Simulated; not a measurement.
# Ge2Ca2Al2, a composed functional: a self-consistent calculation at fixed positions

Program: an electronic-structure code (development build), plane waves with its own PAW datasets. The cell is a slab in vacuum. It was generated, and needn't be a real material.

## Input

Lengths are in Å, energies in eV and positions fractional. Keys for the starting density, mixing and convergence are left out.

```yaml
crystal:
  lattice:
    - [4.550792, 0.0, 0.0]
    - [-2.220998, -3.962598, 0.0]
    - [0.0, 0.0, 23.63264129]
  atoms:
    - { symbol: Ge, position: [0.538485, 0.457136, 0.35967203] }
    - { symbol: Ge, position: [0.875694, 0.122818, 0.52233272] }
    - { symbol: Ca, position: [0.829048, 0.090035, 0.40604362] }
    - { symbol: Ca, position: [0.199872, 0.782329, 0.56280407] }
    - { symbol: Al, position: [0.555102, 0.465965, 0.48848589] }
    - { symbol: Al, position: [0.852564, 0.110228, 0.64032797] }
kpoints:
  mp_grid: { grid: [5, 5, 1], shift: [0.0, 0.0, 0.0] }
magnetization:
  spin_polarized: false
scf:
  occupations: { method: fermi_dirac }
  lower_state_search: "off"
hamiltonian:
  pseudopotentials: { kind: paw }
  xc: { exchange: slater, correlation: pbe }
efield:
  axis: 3
  dipole_correction: true
basis:
  ecutwfc: 420
```

## Result

- Free energy: -12859.4151 eV per cell, -2143.2359 eV per atom (its zero depends on the PAW datasets)
- Energy extrapolated to zero smearing: -12859.3175 eV per cell
- Valence electrons: 54
- k-points at the start of the run: 13
- Spin: not polarised

Electrons near each atom are the smooth valence density's integral over a sphere (radii in Å: Ge 1.40, Ca 1.40, Al 1.40). The spheres may overlap, only waves up to 11 Å⁻¹ are summed, and the values aren't ionic charges.

| Atom | Electrons |
|---|---|
| Ge 1 | 12.61 |
| Ge 2 | 13.06 |
| Ca 3 | 8.57 |
| Ca 4 | 8.58 |
| Al 5 | 1.90 |
| Al 6 | 1.63 |

Long-wave Fourier components of the smooth valence density, as its integral over the cell times exp(-iG·r), in electrons:

| h k l | d, Å | Re | Im |
|---|---|---|---|
| 0 0 1 | 23.633 | -44.6 | -8.45 |
| 0 0 2 | 11.816 | 22.9 | 9.39 |
| 0 0 3 | 7.878 | -2.30 | -0.80 |
| 0 0 4 | 5.908 | -6.80 | -12.5 |
| 0 0 5 | 4.726 | 3.93 | 22.4 |
| 1 0 0 | 3.970 | 2.09 | 11.2 |
| 0 1 0 | 3.963 | 4.13 | -8.49 |
| 0 0 6 | 3.939 | 3.68 | -23.6 |
| 1 -1 0 | 3.923 | 4.29 | 9.46 |
| 1 0 1 | 3.915 | 1.12 | -0.47 |
| 1 0 -1 | 3.915 | -11.1 | -18.1 |
| 0 1 1 | 3.908 | -11.7 | 14.2 |
| 0 1 -1 | 3.908 | -1.36 | -0.24 |
| 1 -1 1 | 3.870 | -2.82 | -19.4 |

This state isn't known to be the ground state.
